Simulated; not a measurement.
# O6F2K6C2, PBE: a self-consistent calculation at fixed positions

Program: an electronic-structure code (development build), plane waves with its own PAW datasets. The cell is strained, with displaced atoms. It was generated, and needn't be a real material.

## Input

Lengths are in Å, energies in eV and positions fractional. Keys for the starting density, mixing and convergence are left out.

```yaml
crystal:
  lattice:
    - [3.691798, 2.172578, 5.239859]
    - [-3.542159, 2.033217, 5.192899]
    - [-0.045871, -4.286985, 5.248199]
  atoms:
    - { symbol: O, position: [0.927743, 0.771968, 0.553733] }
    - { symbol: O, position: [0.592919, 0.924352, 0.747367] }
    - { symbol: O, position: [0.737771, 0.604986, 0.924371] }
    - { symbol: O, position: [0.076147, 0.23184, 0.434571] }
    - { symbol: O, position: [0.439123, 0.086854, 0.244533] }
    - { symbol: O, position: [0.233765, 0.429393, 0.058345] }
    - { symbol: F, position: [0.991981, 0.014453, 0.993601] }
    - { symbol: F, position: [0.473977, 0.485153, 0.488726] }
    - { symbol: K, position: [0.2976, 0.749773, 0.199873] }
    - { symbol: K, position: [0.171431, 0.330553, 0.751295] }
    - { symbol: K, position: [0.765621, 0.188925, 0.30874] }
    - { symbol: K, position: [0.68127, 0.230628, 0.816672] }
    - { symbol: K, position: [0.800612, 0.673491, 0.25869] }
    - { symbol: K, position: [0.251526, 0.836701, 0.674442] }
    - { symbol: C, position: [0.740349, 0.738393, 0.752301] }
    - { symbol: C, position: [0.239569, 0.24917, 0.294352] }
kpoints:
  mp_grid: { grid: [3, 3, 3], shift: [0.0, 0.5, 0.0] }
magnetization:
  spin_polarized: false
scf:
  occupations: { method: fermi_dirac }
  lower_state_search: "off"
hamiltonian:
  pseudopotentials: { kind: paw }
  xc: pbe
basis:
  ecutwfc: 420
```

## Result

- Free energy: -14756.7681 eV per cell, -922.2980 eV per atom (its zero depends on the PAW datasets)
- Energy extrapolated to zero smearing: -14756.7681 eV per cell
- Valence electrons: 112
- k-points at the start of the run: 14
- Spin: not polarised

Electrons near each atom are the smooth valence density's integral over a sphere (radii in Å: O 0.95, F 0.96, K 1.40, C 1.06). The spheres may overlap, only waves up to 11 Å⁻¹ are summed, and the values aren't ionic charges.

| Atom | Electrons |
|---|---|
| O 1 | 5.76 |
| O 2 | 6.09 |
| O 3 | 6.23 |
| O 4 | 6.16 |
| O 5 | 5.85 |
| O 6 | 5.66 |
| F 7 | 6.73 |
| F 8 | 6.73 |
| K 9 | 7.92 |
| K 10 | 7.94 |
| K 11 | 7.93 |
| K 12 | 7.91 |
| K 13 | 7.89 |
| K 14 | 7.91 |
| C 15 | 6.56 |
| C 16 | 5.69 |

Long-wave Fourier components of the smooth valence density, as the integral over the cell of the density times exp(-iG·r), in electrons:

| h k l | d, Å | Re | Im |
|---|---|---|---|
| 1 0 0 | 5.937 | 1.56 | 0.20 |
| 0 0 1 | 5.936 | -1.96 | -0.50 |
| 0 1 0 | 5.726 | 1.98 | -0.90 |
| 1 1 1 | 5.226 | -2.19 | -2.50 |
| 0 1 1 | 4.941 | -2.59 | 1.74 |
| 1 1 0 | 4.926 | -2.17 | 1.65 |
| 1 0 1 | 4.898 | -2.19 | 2.48 |
| 1 0 -1 | 3.732 | 5.73 | 2.29 |
| 1 -1 0 | 3.615 | 7.52 | 3.16 |
| 0 1 -1 | 3.609 | 4.87 | -1.90 |
| 1 1 2 | 3.357 | 22.2 | 1.57 |
| 2 1 1 | 3.352 | 24.0 | -0.91 |
| 1 2 1 | 3.287 | 27.7 | 3.45 |
| 1 -1 -1 | 3.130 | 1.03 | 0.96 |

This state isn't known to be the ground state.
